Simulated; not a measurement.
# Cl8Ag2Pd2, PBE: a self-consistent calculation at fixed positions

Program: an electronic-structure code (development build), plane waves with its own PAW datasets. The cell is a known structure type with other elements put in, then strained and with its atoms displaced. It was generated, and needn't be a real material.

## Input

Lengths are in Å, energies in eV and positions fractional. Keys for the starting density, mixing and convergence are left out.

```yaml
crystal:
  lattice:
    - [-0.007664, 4.066056, 0.030247]
    - [3.038319, -1.998164, 5.441524]
    - [10.015958, 1.973452, -5.442173]
  atoms:
    - { symbol: Cl, position: [0.271184, 0.116182, 0.148498] }
    - { symbol: Cl, position: [0.780451, 0.34698, 0.335928] }
    - { symbol: Cl, position: [0.710932, 0.921153, 0.848595] }
    - { symbol: Cl, position: [0.137044, 0.641632, 0.649298] }
    - { symbol: Cl, position: [0.188658, 0.334139, 0.92021] }
    - { symbol: Cl, position: [0.27539, 0.147208, 0.586287] }
    - { symbol: Cl, position: [0.755415, 0.661679, 0.078249] }
    - { symbol: Cl, position: [0.690404, 0.844023, 0.396943] }
    - { symbol: Ag, position: [0.708782, 0.242759, 0.769108] }
    - { symbol: Ag, position: [0.246669, 0.743792, 0.263498] }
    - { symbol: Pd, position: [0.018219, 0.999742, 0.002027] }
    - { symbol: Pd, position: [0.453538, 0.495976, 0.498478] }
kpoints:
  mp_grid: { grid: [5, 3, 2], shift: [0.0, 0.0, 0.0] }
magnetization:
  spin_polarized: false
scf:
  occupations: { method: fermi_dirac }
  lower_state_search: "off"
hamiltonian:
  pseudopotentials: { kind: paw }
  xc: pbe
basis:
  ecutwfc: 420
```

## Result

- Free energy: -37766.5534 eV per cell, -3147.2128 eV per atom (its zero depends on the PAW datasets)
- Energy extrapolated to zero smearing: -37766.3441 eV per cell
- Valence electrons: 130
- k-points at the start of the run: 16
- Spin: not polarised

Electrons near each atom are the smooth valence density's integral over a sphere (radii in Å: Cl 1.28, Ag 1.40, Pd 1.40). The spheres may overlap, only waves up to 11 Å⁻¹ are summed, and the values aren't ionic charges.

| Atom | Electrons |
|---|---|
| Cl 1 | 6.29 |
| Cl 2 | 6.10 |
| Cl 3 | 6.27 |
| Cl 4 | 6.13 |
| Cl 5 | 6.21 |
| Cl 6 | 6.11 |
| Cl 7 | 6.17 |
| Cl 8 | 6.15 |
| Ag 9 | 17.88 |
| Ag 10 | 17.81 |
| Pd 11 | 17.57 |
| Pd 12 | 17.08 |

Long-wave Fourier components of the smooth valence density, as its integral over the cell times exp(-iG·r), in electrons:

| h k l | d, Å | Re | Im |
|---|---|---|---|
| 0 0 1 | 11.409 | 1.78 | -1.26 |
| 0 1 0 | 6.243 | 3.37 | -1.68 |
| 0 0 2 | 5.704 | 1.26 | 6.66 |
| 0 1 1 | 5.497 | 59.6 | -1.92 |
| 0 1 -1 | 5.456 | -0.12 | -5.55 |
| 0 1 2 | 4.230 | 1.68 | 0.23 |
| 0 1 -2 | 4.193 | -3.51 | -0.88 |
| 1 0 0 | 3.829 | -1.31 | -4.89 |
| 1 0 1 | 3.819 | 6.13 | 4.20 |
| 1 -1 0 | 3.807 | 4.82 | -0.59 |
| 0 0 3 | 3.803 | 1.41 | 0.89 |
| 1 -1 1 | 3.792 | 4.10 | -4.89 |
| 1 0 -1 | 3.466 | 44.0 | 6.82 |
| 1 -1 -1 | 3.455 | 10.5 | -1.92 |

This state isn't known to be the ground state.
